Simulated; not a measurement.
# F12As2Mn, PBE: a self-consistent calculation at fixed positions

Program: an electronic-structure code (development build), plane waves with its own PAW datasets. The cell is a known structure type with other elements put in, at an estimated volume. It was generated, and needn't be a real material.

## Input

Lengths are in Å, energies in eV and positions fractional. Keys for the starting density, mixing and convergence are left out.

```yaml
crystal:
  lattice:
    - [5.006272, 0.0, 0.0]
    - [2.476338, 4.765114, 0.0]
    - [0.124513, 2.608681, 8.189373]
  atoms:
    - { symbol: F, position: [0.958, 0.2364, 0.5706] }
    - { symbol: F, position: [0.042, 0.7636, 0.4294] }
    - { symbol: F, position: [0.975, 0.2397, 0.8626] }
    - { symbol: F, position: [0.025, 0.7603, 0.1374] }
    - { symbol: As, position: [0.23136, 0.99248, 0.76257] }
    - { symbol: As, position: [0.76864, 0.00752, 0.23743] }
    - { symbol: F, position: [0.519, 0.7717, 0.9325] }
    - { symbol: F, position: [0.481, 0.2283, 0.0675] }
    - { symbol: Mn, position: [0.5, 0.5, 0.5] }
    - { symbol: F, position: [0.4715, 0.7789, 0.631] }
    - { symbol: F, position: [0.5285, 0.2211, 0.369] }
    - { symbol: F, position: [0.05, 0.7649, 0.7903] }
    - { symbol: F, position: [0.95, 0.2351, 0.2097] }
    - { symbol: F, position: [0.4104, 0.232, 0.6904] }
    - { symbol: F, position: [0.5896, 0.768, 0.3096] }
kpoints:
  mp_grid: { grid: [4, 4, 3], shift: [0.5, 0.0, 0.0] }
magnetization:
  spin_polarized: false
scf:
  occupations: { method: fermi_dirac }
  lower_state_search: "off"
hamiltonian:
  pseudopotentials: { kind: paw }
  xc: pbe
basis:
  ecutwfc: 420
```

## Result

- Free energy: -23306.6924 eV per cell, -1553.7795 eV per atom (its zero depends on the PAW datasets)
- Energy extrapolated to zero smearing: -23306.5533 eV per cell
- Valence electrons: 129
- k-points at the start of the run: 24
- Spin: not polarised

Electrons near each atom are the smooth valence density's integral over a sphere (radii in Å: F 0.96, As 1.40, Mn 1.40). The spheres may overlap, only waves up to 11 Å⁻¹ are summed, and the values aren't ionic charges.

| Atom | Electrons |
|---|---|
| F 1 | 6.72 |
| F 2 | 6.72 |
| F 3 | 6.69 |
| F 4 | 6.69 |
| As 5 | 15.92 |
| As 6 | 15.92 |
| F 7 | 6.68 |
| F 8 | 6.68 |
| Mn 9 | 14.35 |
| F 10 | 6.72 |
| F 11 | 6.72 |
| F 12 | 6.68 |
| F 13 | 6.68 |
| F 14 | 6.72 |
| F 15 | 6.72 |

Long-wave Fourier components of the smooth valence density, as its integral over the cell times exp(-iG·r), in electrons:

| h k l | d, Å | Re | Im |
|---|---|---|---|
| 0 0 1 | 8.189 | -13.5 | 0.00 |
| 0 1 1 | 4.608 | 12.6 | 0.00 |
| 0 1 0 | 4.540 | 19.8 | 0.00 |
| 1 0 0 | 4.403 | -8.23 | 0.00 |
| 1 1 0 | 4.364 | 16.9 | 0.00 |
| 1 1 1 | 4.137 | 18.1 | 0.00 |
| 1 0 -1 | 4.112 | -17.3 | 0.00 |
| 0 0 2 | 4.095 | -17.2 | 0.00 |
| 1 0 1 | 3.680 | 41.5 | 0.00 |
| 0 1 2 | 3.639 | -41.5 | 0.00 |
| 1 1 -1 | 3.618 | -40.5 | 0.00 |
| 0 1 -1 | 3.541 | 13.0 | 0.00 |
| 1 1 2 | 3.259 | 12.5 | 0.00 |
| 1 0 -2 | 3.218 | -15.1 | 0.00 |

This state isn't known to be the ground state.
